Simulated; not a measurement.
# F6OsTi, RPBE: a self-consistent calculation at fixed positions

Program: an electronic-structure code (development build), plane waves with its own PAW datasets. The cell is a slab in vacuum. It was generated, and needn't be a real material.

## Input

Lengths are in Å, energies in eV and positions fractional. Keys for the starting density, mixing and convergence are left out.

```yaml
crystal:
  lattice:
    - [5.030609, 0.0, 0.0]
    - [-0.157719, 7.419701, 0.0]
    - [0.0, 0.0, 19.09267635]
  atoms:
    - { symbol: F, position: [0.14342, 0.159829, 0.44519688] }
    - { symbol: F, position: [0.007012, 0.878796, 0.53292678] }
    - { symbol: F, position: [0.556344, 0.970684, 0.50647353] }
    - { symbol: F, position: [0.320728, 0.343063, 0.55480312] }
    - { symbol: F, position: [0.419554, 0.657344, 0.47142026] }
    - { symbol: F, position: [0.913697, 0.546876, 0.50827153] }
    - { symbol: Os, position: [0.741548, 0.796223, 0.49856237] }
    - { symbol: Ti, position: [0.733438, 0.270365, 0.49533205] }
kpoints:
  mp_grid: { grid: [4, 3, 1], shift: [0.0, 0.0, 0.0] }
magnetization:
  spin_polarized: false
scf:
  occupations: { method: fermi_dirac, width: 0.0749 }
  lower_state_search: "off"
hamiltonian:
  pseudopotentials: { kind: paw }
  xc: rpbe
efield:
  axis: 3
  dipole_correction: true
basis:
  ecutwfc: 420
```

## Result

- Free energy: -18755.1607 eV per cell, -2344.3951 eV per atom (its zero depends on the PAW datasets)
- Energy extrapolated to zero smearing: -18755.0024 eV per cell
- Valence electrons: 70
- k-points at the start of the run: 7
- Spin: not polarised

Electrons near each atom are the smooth valence density's integral over a sphere (radii in Å: F 0.96, Os 1.40, Ti 1.40). The spheres may overlap, only waves up to 11 Å⁻¹ are summed, and the values aren't ionic charges.

| Atom | Electrons |
|---|---|
| F 1 | 6.58 |
| F 2 | 6.98 |
| F 3 | 7.00 |
| F 4 | 6.57 |
| F 5 | 6.66 |
| F 6 | 6.67 |
| Os 7 | 16.89 |
| Ti 8 | 10.13 |

Long-wave Fourier components of the smooth valence density, as its integral over the cell times exp(-iG·r), in electrons:

| h k l | d, Å | Re | Im |
|---|---|---|---|
| 0 0 1 | 19.093 | -68.1 | 0.34 |
| 0 0 2 | 9.546 | 62.7 | -0.67 |
| 0 1 0 | 7.420 | 3.75 | 5.20 |
| 0 1 1 | 6.916 | -3.91 | -6.62 |
| 0 1 -1 | 6.916 | -3.42 | -4.58 |
| 0 0 3 | 6.364 | -54.7 | 0.97 |
| 0 1 2 | 5.858 | 3.91 | 8.43 |
| 0 1 -2 | 5.858 | 2.94 | 4.96 |
| 1 0 0 | 5.029 | -0.09 | 12.6 |
| 1 0 1 | 4.864 | 0.09 | -13.2 |
| 1 0 -1 | 4.864 | 0.33 | -13.0 |
| 0 1 3 | 4.831 | -3.75 | -10.1 |
| 0 1 -3 | 4.831 | -2.36 | -6.24 |
| 0 0 4 | 4.773 | 45.2 | -1.23 |

This state isn't known to be the ground state.
